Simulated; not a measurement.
# TlPd, RPBE with spin-orbit coupling: a self-consistent calculation at fixed positions

Program: an electronic-structure code (development build), plane waves with its own PAW datasets. The cell is a known structure type with other elements put in, at an estimated volume. It was generated, and needn't be a real material.

## Input

Lengths are in Å, energies in eV and positions fractional. Keys for the starting density, mixing and convergence are left out.

```yaml
crystal:
  lattice:
    - [3.139144, 0.0, 0.0]
    - [0.0, 3.139144, 0.0]
    - [0.0, 0.0, 3.84042]
  atoms:
    - { symbol: Tl, position: [0.0, 0.0, 0.0] }
    - { symbol: Pd, position: [0.5, 0.5, 0.5] }
kpoints:
  mp_grid: { grid: [6, 6, 5], shift: [0.0, 0.0, 0.5] }
magnetization:
  noncollinear: true
  spin_orbit: true
scf:
  occupations: { method: fermi_dirac, width: 0.0125 }
hamiltonian:
  pseudopotentials: { kind: paw_fr }
  xc: rpbe
basis:
  ecutwfc: 420
```

## Result

- Free energy: -18477.5474 eV per cell, -9238.7737 eV per atom (its zero depends on the PAW datasets)
- Energy extrapolated to zero smearing: -18477.5472 eV per cell
- Valence electrons: 31
- k-points at the start of the run: 30
- Spin: spinor wavefunctions, with every site's spin moment under 0.01 μB

Electrons near each atom are the smooth valence density's integral over a sphere (radii in Å: Tl 1.40, Pd 1.40). The spheres may overlap, only waves up to 11 Å⁻¹ are summed, and the values aren't ionic charges.

| Atom | Electrons |
|---|---|
| Tl 1 | 11.40 |
| Pd 2 | 17.22 |

Long-wave Fourier components of the smooth valence density, as its integral over the cell times exp(-iG·r), in electrons:

| h k l | d, Å | Re | Im |
|---|---|---|---|
| 0 0 1 | 3.840 | -5.09 | 0.00 |
| 0 1 0 | 3.139 | -4.85 | 0.00 |
| 1 0 0 | 3.139 | -4.85 | 0.00 |
| 0 1 1 | 2.430 | 14.8 | 0.00 |
| 0 1 -1 | 2.430 | 14.8 | 0.00 |
| 1 0 1 | 2.430 | 14.8 | 0.00 |
| 1 0 -1 | 2.430 | 14.8 | 0.00 |
| 1 1 0 | 2.220 | 13.2 | 0.00 |
| 1 -1 0 | 2.220 | 13.2 | 0.00 |
| 1 1 1 | 1.922 | -3.48 | 0.00 |
| 1 1 -1 | 1.922 | -3.48 | 0.00 |
| 1 -1 1 | 1.922 | -3.48 | 0.00 |
| 1 -1 -1 | 1.922 | -3.48 | 0.00 |
| 0 0 2 | 1.920 | 10.5 | 0.00 |

This state isn't known to be the ground state.
